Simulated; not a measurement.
# Hf2Au, r2SCANh: a self-consistent calculation at fixed positions

Program: an electronic-structure code (development build), plane waves with its own PAW datasets. The cell is strained, with displaced atoms. It was generated, and needn't be a real material.

## Input

Lengths are in Å, energies in eV and positions fractional. Keys for the starting density, mixing and convergence are left out.

```yaml
crystal:
  lattice:
    - [-0.038199, 3.172783, 0.104495]
    - [3.070289, -0.038199, 0.13127]
    - [1.280277, 1.379614, -5.514911]
  atoms:
    - { symbol: Hf, position: [0.325835, 0.425079, 0.318149] }
    - { symbol: Hf, position: [0.577281, 0.540885, 0.707487] }
    - { symbol: Au, position: [0.959669, 0.946257, 0.006158] }
kpoints:
  mp_grid: { grid: [4, 4, 2], shift: [0, 0, 0] }
magnetization:
  spin_polarized: false
scf:
  occupations: { method: fermi_dirac, width: 0.0306 }
hamiltonian:
  pseudopotentials: { kind: paw }
  xc: r2scanh
basis:
  ecutwfc: 500
```

## Result

The hybrid ran on the mesh above. Its free energy and density were then corrected to a 6×6×3 mesh, by adding the change that an r2SCAN run showed between the two meshes.

- Free energy: -44624.3073 eV per cell, -14874.7691 eV per atom (its zero depends on the PAW datasets)
- Valence electrons: 71
- k-points at the start of the run: 20
- Spin: not polarised

Electrons near each atom are the smooth valence density's integral over a sphere (radii in Å: Hf 1.40, Au 1.40). The spheres may overlap, only waves up to 11 Å⁻¹ are summed, and the values aren't ionic charges.

| Atom | Electrons |
|---|---|
| Hf 1 | 24.21 |
| Hf 2 | 24.23 |
| Au 3 | 18.32 |

Long-wave Fourier components of the smooth valence density, as the integral over the cell of the density times exp(-iG·r), in electrons:

| h k l | d, Å | Re | Im |
|---|---|---|---|
| 0 0 1 | 5.608 | 0.78 | 0.63 |
| 1 0 0 | 3.103 | -12.1 | -4.46 |
| 0 1 0 | 3.020 | -21.4 | 0.46 |
| 1 0 1 | 2.995 | -3.03 | -0.80 |
| 0 1 1 | 2.891 | 10.3 | 3.33 |
| 0 0 2 | 2.804 | -14.1 | 3.23 |
| 1 0 -1 | 2.501 | 34.7 | 13.1 |
| 0 1 -1 | 2.475 | 28.1 | 7.19 |
| 1 0 2 | 2.339 | 36.9 | 5.60 |
| 0 1 2 | 2.275 | 34.5 | 0.79 |
| 1 -1 0 | 2.233 | 32.7 | 4.17 |
| 1 1 1 | 2.170 | 25.0 | 10.4 |
| 1 1 0 | 2.101 | 15.8 | 8.40 |
| 1 -1 1 | 2.085 | 9.50 | -0.69 |

This state isn't known to be the ground state.
